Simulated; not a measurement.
# Ir4Si4, r2SCAN: a self-consistent calculation at fixed positions

Program: an electronic-structure code (development build), plane waves with its own PAW datasets. The cell matches entry 4132332 of the Crystallography Open Database, at 0.993 times its volume per atom.

## Input

Lengths are in Å, energies in eV and positions fractional. Keys for the starting density, mixing and convergence are left out.

```yaml
crystal:
  lattice:
    - [5.54492548, 0.0, 0.0]
    - [0.0, 3.21382775, 0.0]
    - [0.0, 0.0, 6.26402069]
  atoms:
    - { symbol: Ir, position: [0.50059, 0.7513, 0.20348] }
    - { symbol: Ir, position: [0.00059, 0.7487, 0.29652] }
    - { symbol: Ir, position: [0.49941, 0.2487, 0.79652] }
    - { symbol: Ir, position: [0.99941, 0.2513, 0.70348] }
    - { symbol: Si, position: [0.3172, 0.245, 0.4377] }
    - { symbol: Si, position: [0.8172, 0.255, 0.0623] }
    - { symbol: Si, position: [0.6828, 0.755, 0.5623] }
    - { symbol: Si, position: [0.1828, 0.745, 0.9377] }
kpoints:
  mp_grid: { grid: [3, 6, 3], shift: [0.5, 0.5, 0.5] }
magnetization:
  spin_polarized: false
scf:
  occupations: { method: fermi_dirac }
  lower_state_search: "off"
hamiltonian:
  pseudopotentials: { kind: paw }
  xc: r2scan
basis:
  ecutwfc: 500
```

## Result

- Free energy: -50357.0148 eV per cell, -6294.6268 eV per atom (its zero depends on the PAW datasets)
- Energy extrapolated to zero smearing: -50356.9666 eV per cell
- Valence electrons: 84
- k-points at the start of the run: 18
- Spin: not polarised

Electrons near each atom are the smooth valence density's integral over a sphere (radii in Å: Ir 1.40, Si 1.40). The spheres may overlap, only waves up to 11 Å⁻¹ are summed, and the values aren't ionic charges.

| Atom | Electrons |
|---|---|
| Ir 1 | 16.38 |
| Ir 2 | 16.38 |
| Ir 3 | 16.38 |
| Ir 4 | 16.38 |
| Si 5 | 4.05 |
| Si 6 | 4.05 |
| Si 7 | 4.05 |
| Si 8 | 4.05 |

Long-wave Fourier components of the smooth valence density, as the integral over the cell of the density times exp(-iG·r), in electrons:

| h k l | d, Å | Re | Im |
|---|---|---|---|
| 1 0 1 | 4.152 | -11.5 | 0.00 |
| 1 0 -1 | 4.152 | -11.5 | 0.00 |
| 0 0 2 | 3.132 | -31.4 | 0.00 |
| 0 1 1 | 2.859 | 35.0 | 0.00 |
| 0 1 -1 | 2.859 | -35.0 | 0.00 |
| 1 1 0 | 2.780 | -0.35 | 0.00 |
| 1 -1 0 | 2.780 | -0.35 | 0.00 |
| 2 0 0 | 2.772 | 34.7 | 0.00 |
| 1 0 2 | 2.727 | 1.92 | 0.00 |
| 1 0 -2 | 2.727 | -1.92 | 0.00 |
| 1 1 1 | 2.541 | 1.84 | 0.00 |
| 1 1 -1 | 2.541 | 1.90 | 0.00 |
| 1 -1 1 | 2.541 | -1.90 | 0.00 |
| 1 -1 -1 | 2.541 | -1.84 | 0.00 |

This state isn't known to be the ground state.
